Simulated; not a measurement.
# S4Li2Cu2, RPBE +U with spin-orbit coupling: a self-consistent calculation at fixed positions

Program: an electronic-structure code (development build), plane waves with its own PAW datasets. The cell is a known structure type with other elements put in, at an estimated volume. It was generated, and needn't be a real material.

## Input

Lengths are in Å, energies in eV and positions fractional. Keys for the starting density, mixing and convergence are left out.

```yaml
crystal:
  lattice:
    - [1.63598, 2.833599, 0.0]
    - [-1.63598, 2.833599, 0.0]
    - [0.0, 0.0, 12.671353]
  atoms:
    - { symbol: S, position: [0.3333, 0.3334, 0.128] }
    - { symbol: S, position: [0.6666, 0.6667, 0.628] }
    - { symbol: S, position: [0.3333, 0.3334, 0.372] }
    - { symbol: S, position: [0.6667, 0.6667, 0.872] }
    - { symbol: Li, position: [0.0, 0.0, 0.0] }
    - { symbol: Li, position: [0.0, 0.0, 0.5] }
    - { symbol: Cu, position: [0.0, 0.0, 0.25], spin: 1, spin_axis: [0.0, 0.0, 1.0] }
    - { symbol: Cu, position: [0.0, 0.0, 0.75], spin: 1, spin_axis: [0.0, 0.0, 1.0] }
kpoints:
  mp_grid: { grid: [6, 6, 2], shift: [0.0, 0.0, 0.5] }
magnetization:
  noncollinear: true
  spin_orbit: true
scf:
  occupations: { method: fermi_dirac }
hamiltonian:
  pseudopotentials: { kind: paw_fr }
  xc: rpbe
  hubbard:
    projectors: all-electron-ortho-atomic
    sites: [{ species: Cu, l: d, u_eff: 6.36 }]
basis:
  ecutwfc: 420
```

## Result

- Free energy: -17294.4065 eV per cell, -2161.8008 eV per atom (its zero depends on the PAW datasets)
- Energy extrapolated to zero smearing: -17294.2913 eV per cell
- Valence electrons: 68
- k-points at the start of the run: 42
- Spin: spinor wavefunctions
- Total spin moment of the cell: about (0.0, 0.0, 0.1) μB

Electrons near each atom are the smooth valence density's integral over a sphere (radii in Å: S 1.32, Li 1.40, Cu 1.40). The spheres may overlap, only waves up to 11 Å⁻¹ are summed, and the values aren't ionic charges. The spin moments are the program's own, under a smooth weight round each atom that overlaps its neighbours', so an atom can show some of a neighbour's spin and they needn't add up to the total.

| Atom | Electrons | Spin moment (x, y, z), μB |
|---|---|---|
| S 1 | 5.26 | 0.00, 0.00, 0.02 |
| S 2 | 5.26 | 0.00, 0.00, 0.02 |
| S 3 | 5.26 | 0.00, 0.00, 0.02 |
| S 4 | 5.26 | 0.00, 0.00, 0.02 |
| Li 5 | 2.99 | 0.00, 0.00, 0.00 |
| Li 6 | 2.99 | 0.00, 0.00, 0.00 |
| Cu 7 | 18.66 | 0.00, 0.00, 0.01 |
| Cu 8 | 18.66 | 0.00, 0.00, 0.01 |

Eigenvalues of the Hubbard occupation matrices (spin and orbital together):

- Cu 7 3d: 0.94 0.95 0.95 0.95 0.99 0.99 0.99 0.99 1.00 1.00
- Cu 8 3d: 0.94 0.95 0.95 0.95 0.99 0.99 0.99 0.99 1.00 1.00

Long-wave Fourier components of the smooth valence density, as its integral over the cell times exp(-iG·r), in electrons:

| h k l | d, Å | Re | Im |
|---|---|---|---|
| 0 0 2 | 6.336 | -31.1 | 0.00 |
| 0 0 4 | 3.168 | 22.3 | 0.00 |
| 0 1 0 | 2.834 | 27.3 | 0.00 |
| 1 0 0 | 2.834 | 27.3 | 0.00 |
| 1 1 0 | 2.834 | 27.3 | 0.00 |
| 0 1 1 | 2.765 | -5.54 | 0.00 |
| 0 1 -1 | 2.765 | 5.54 | 0.00 |
| 1 0 1 | 2.765 | -5.54 | 0.00 |
| 1 0 -1 | 2.765 | 5.54 | 0.00 |
| 1 1 1 | 2.765 | 5.54 | 0.00 |
| 1 1 -1 | 2.765 | -5.54 | 0.00 |
| 0 1 2 | 2.587 | -23.6 | 0.00 |
| 0 1 -2 | 2.587 | -23.6 | 0.00 |
| 1 0 2 | 2.587 | -23.6 | 0.00 |

This state isn't known to be the ground state.
